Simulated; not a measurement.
# O, PBE0: a self-consistent calculation at fixed positions

Program: an electronic-structure code (development build), plane waves with its own PAW datasets. The system is an isolated atom, molecule or cluster in a periodic box.

## Input

Lengths are in Å, energies in eV and positions fractional. Keys for the starting density, mixing and convergence are left out.

```yaml
crystal:
  lattice:
    - [9.538526, 0.0, 0.0]
    - [0.0, 9.165295, 0.0]
    - [0.0, 0.0, 9.1533]
  atoms:
    - { symbol: O, position: [0.5, 0.5, 0.5], spin: 2.0 }
kpoints:
  mp_grid: { grid: [1, 1, 1], shift: [0, 0, 0] }
magnetization:
  spin_polarized: true
scf:
  occupations: { method: fermi_dirac }
hamiltonian:
  pseudopotentials: { kind: paw }
  xc: pbe0
basis:
  ecutwfc: 420
```

## Result

- Free energy: -562.0495 eV per cell, -562.0495 eV per atom (its zero depends on the PAW datasets)
- Energy extrapolated to zero smearing: -562.0495 eV per cell
- Valence electrons: 6
- k-points at the start of the run: 1
- Spin: collinear
- Total spin moment of the cell: about 2.0 μB

Electrons near each atom are the smooth valence density's integral over a sphere (radii in Å: O 0.95). The spheres may overlap, only waves up to 11 Å⁻¹ are summed, and the values aren't ionic charges. The spin moments are the program's own, from other spheres that don't overlap.

| Atom | Electrons | Spin moment, μB |
|---|---|---|
| O 1 | 5.04 | 2.00 |

Long-wave Fourier components of the smooth valence density, as its integral over the cell times exp(-iG·r), in electrons:

| h k l | d, Å | Re | Im |
|---|---|---|---|
| 1 0 0 | 9.539 | -5.79 | 0.00 |
| 0 1 0 | 9.165 | -5.72 | 0.00 |
| 0 0 1 | 9.153 | -5.78 | 0.00 |
| 1 1 0 | 6.609 | 5.53 | 0.00 |
| 1 -1 0 | 6.609 | 5.53 | 0.00 |
| 1 0 1 | 6.604 | 5.58 | 0.00 |
| 1 0 -1 | 6.604 | 5.58 | 0.00 |
| 0 1 1 | 6.477 | 5.51 | 0.00 |
| 0 1 -1 | 6.477 | 5.51 | 0.00 |
| 1 1 1 | 5.358 | -5.33 | 0.00 |
| 1 1 -1 | 5.358 | -5.33 | 0.00 |
| 1 -1 1 | 5.358 | -5.33 | 0.00 |
| 1 -1 -1 | 5.358 | -5.33 | 0.00 |
| 2 0 0 | 4.769 | 5.23 | 0.00 |

This state isn't known to be the ground state.
